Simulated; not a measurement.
# O3SiCa, a composed functional: a self-consistent calculation at fixed positions

Program: an electronic-structure code (development build), plane waves with its own PAW datasets. The cell is a known structure type with other elements put in, then strained and with its atoms displaced. It was generated, and needn't be a real material.

## Input

Lengths are in Å, energies in eV and positions fractional. Keys for the starting density, mixing and convergence are left out.

```yaml
crystal:
  lattice:
    - [3.920447, 0.035241, 0.080786]
    - [0.035241, 4.00888, -0.103285]
    - [0.080786, -0.103285, 4.02128]
  atoms:
    - { symbol: O, position: [0.503935, 0.503642, 0.997353] }
    - { symbol: O, position: [0.974767, 0.506739, 0.492635] }
    - { symbol: O, position: [0.514595, 0.017282, 0.493982] }
    - { symbol: Si, position: [0.501623, 0.498218, 0.493631] }
    - { symbol: Ca, position: [0.019032, 0.009977, 0.004615] }
kpoints:
  mp_grid: { grid: [3, 3, 3], shift: [0, 0, 0] }
magnetization:
  spin_polarized: false
scf:
  occupations: { method: fermi_dirac }
hamiltonian:
  pseudopotentials: { kind: paw }
  xc:
    exchange: hjs_pbesol
    correlation: pbesol
    exx: { coeff: 0.154, omega: 0.26 }
basis:
  ecutwfc: 420
```

## Result

The hybrid ran on the mesh above. Its free energy and density were then corrected to a 5×5×5 mesh, by adding the change that a PBEsol run showed between the two meshes.

- Free energy: -4112.6359 eV per cell, -822.5272 eV per atom (its zero depends on the PAW datasets)
- Valence electrons: 32
- k-points at the start of the run: 14
- Spin: not polarised

Electrons near each atom are the smooth valence density's integral over a sphere (radii in Å: O 0.95, Si 1.40, Ca 1.40). The spheres may overlap, only waves up to 11 Å⁻¹ are summed, and the values aren't ionic charges.

| Atom | Electrons |
|---|---|
| O 1 | 5.64 |
| O 2 | 5.68 |
| O 3 | 5.65 |
| Si 4 | 3.86 |
| Ca 5 | 8.25 |

Long-wave Fourier components of the smooth valence density, as the integral over the cell of the density times exp(-iG·r), in electrons:

| h k l | d, Å | Re | Im |
|---|---|---|---|
| 0 0 1 | 4.015 | 0.04 | -0.63 |
| 0 1 0 | 4.004 | 0.00 | -0.69 |
| 1 0 0 | 3.917 | -0.04 | 0.66 |
| 0 1 -1 | 2.912 | 1.69 | 0.25 |
| 1 0 1 | 2.864 | 1.62 | -1.90 |
| 1 1 0 | 2.828 | 1.57 | -0.81 |
| 1 -1 0 | 2.774 | 1.56 | -1.29 |
| 0 1 1 | 2.764 | 1.47 | -0.07 |
| 1 0 -1 | 2.748 | 1.42 | -1.37 |
| 1 -1 1 | 2.355 | 15.1 | 0.81 |
| 1 1 -1 | 2.319 | 14.8 | -1.48 |
| 1 1 1 | 2.304 | 14.7 | -1.02 |
| 1 -1 -1 | 2.215 | 14.2 | 0.34 |
| 0 0 2 | 2.007 | 12.6 | 0.41 |

This state isn't known to be the ground state.
